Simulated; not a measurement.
# S7Tl2In2Y3, r2SCAN: a self-consistent calculation at fixed positions

Program: an electronic-structure code (development build), plane waves with its own PAW datasets. The cell is a stack of two films. It was generated, and needn't be a real material.

## Input

Lengths are in Å, energies in eV and positions fractional. Keys for the starting density, mixing and convergence are left out.

```yaml
crystal:
  lattice:
    - [3.877857, 0.15274, 0.035176]
    - [1.806651, -3.264882, -0.050525]
    - [0.231277, 0.517116, 25.240091]
  atoms:
    - { symbol: S, position: [0.873122, 0.104961, 0.031469] }
    - { symbol: S, position: [0.697688, 0.701589, 0.319379] }
    - { symbol: S, position: [0.865086, 0.145347, 0.211973] }
    - { symbol: S, position: [0.579699, 0.75879, 0.503109] }
    - { symbol: Tl, position: [0.007305, 0.019791, 0.412844] }
    - { symbol: Tl, position: [0.590123, 0.738283, 0.112534] }
    - { symbol: In, position: [0.255183, 0.386124, 0.272858] }
    - { symbol: In, position: [0.298177, 0.418076, 0.553613] }
    - { symbol: "Y", position: [0.333156, 0.951504, 0.637787] }
    - { symbol: "Y", position: [0.679521, 0.369561, 0.757983] }
    - { symbol: "Y", position: [0.997695, 0.684952, 0.880504] }
    - { symbol: S, position: [0.988301, 0.718626, 0.68444] }
    - { symbol: S, position: [0.291163, 0.150351, 0.814871] }
    - { symbol: S, position: [0.674977, 0.418236, 0.945726] }
kpoints:
  mp_grid: { grid: [5, 5, 1], shift: [0.0, 0.0, 0.5] }
magnetization:
  spin_polarized: false
scf:
  occupations: { method: gaussian, width: 0.1751 }
  lower_state_search: "off"
hamiltonian:
  pseudopotentials: { kind: paw }
  xc: r2scan
basis:
  ecutwfc: 500
```

## Result

- Free energy: -52071.7236 eV per cell, -3719.4088 eV per atom (its zero depends on the PAW datasets)
- Energy extrapolated to zero smearing: -52071.6782 eV per cell
- Valence electrons: 127
- k-points at the start of the run: 13
- Spin: not polarised

Electrons near each atom are the smooth valence density's integral over a sphere (radii in Å: S 1.32, Tl 1.40, In 1.40, Y 1.40). The spheres may overlap, only waves up to 11 Å⁻¹ are summed, and the values aren't ionic charges.

| Atom | Electrons |
|---|---|
| S 1 | 5.04 |
| S 2 | 5.49 |
| S 3 | 5.28 |
| S 4 | 5.42 |
| Tl 5 | 11.18 |
| Tl 6 | 11.14 |
| In 7 | 11.54 |
| In 8 | 11.69 |
| Y 9 | 9.30 |
| Y 10 | 9.04 |
| Y 11 | 9.00 |
| S 12 | 5.73 |
| S 13 | 5.69 |
| S 14 | 5.29 |

Long-wave Fourier components of the smooth valence density, as its integral over the cell times exp(-iG·r), in electrons:

| h k l | d, Å | Re | Im |
|---|---|---|---|
| 0 0 1 | 25.222 | -9.36 | 3.61 |
| 0 0 2 | 12.611 | -6.97 | -1.53 |
| 0 0 3 | 8.407 | -2.22 | 5.96 |
| 0 0 4 | 6.306 | -2.61 | -9.01 |
| 0 0 5 | 5.044 | -9.03 | -4.02 |
| 0 0 6 | 4.204 | -15.8 | 4.41 |
| 0 0 7 | 3.603 | 7.92 | 13.2 |
| 1 0 0 | 3.465 | 0.28 | -2.85 |
| 1 0 1 | 3.449 | 2.74 | 16.3 |
| 1 0 -1 | 3.417 | -3.09 | 18.1 |
| 1 0 2 | 3.372 | -4.19 | 18.3 |
| 0 1 0 | 3.332 | -4.99 | 0.86 |
| 0 1 -1 | 3.320 | -3.17 | 5.83 |
| 1 0 -2 | 3.312 | 3.19 | -15.8 |

This state isn't known to be the ground state.
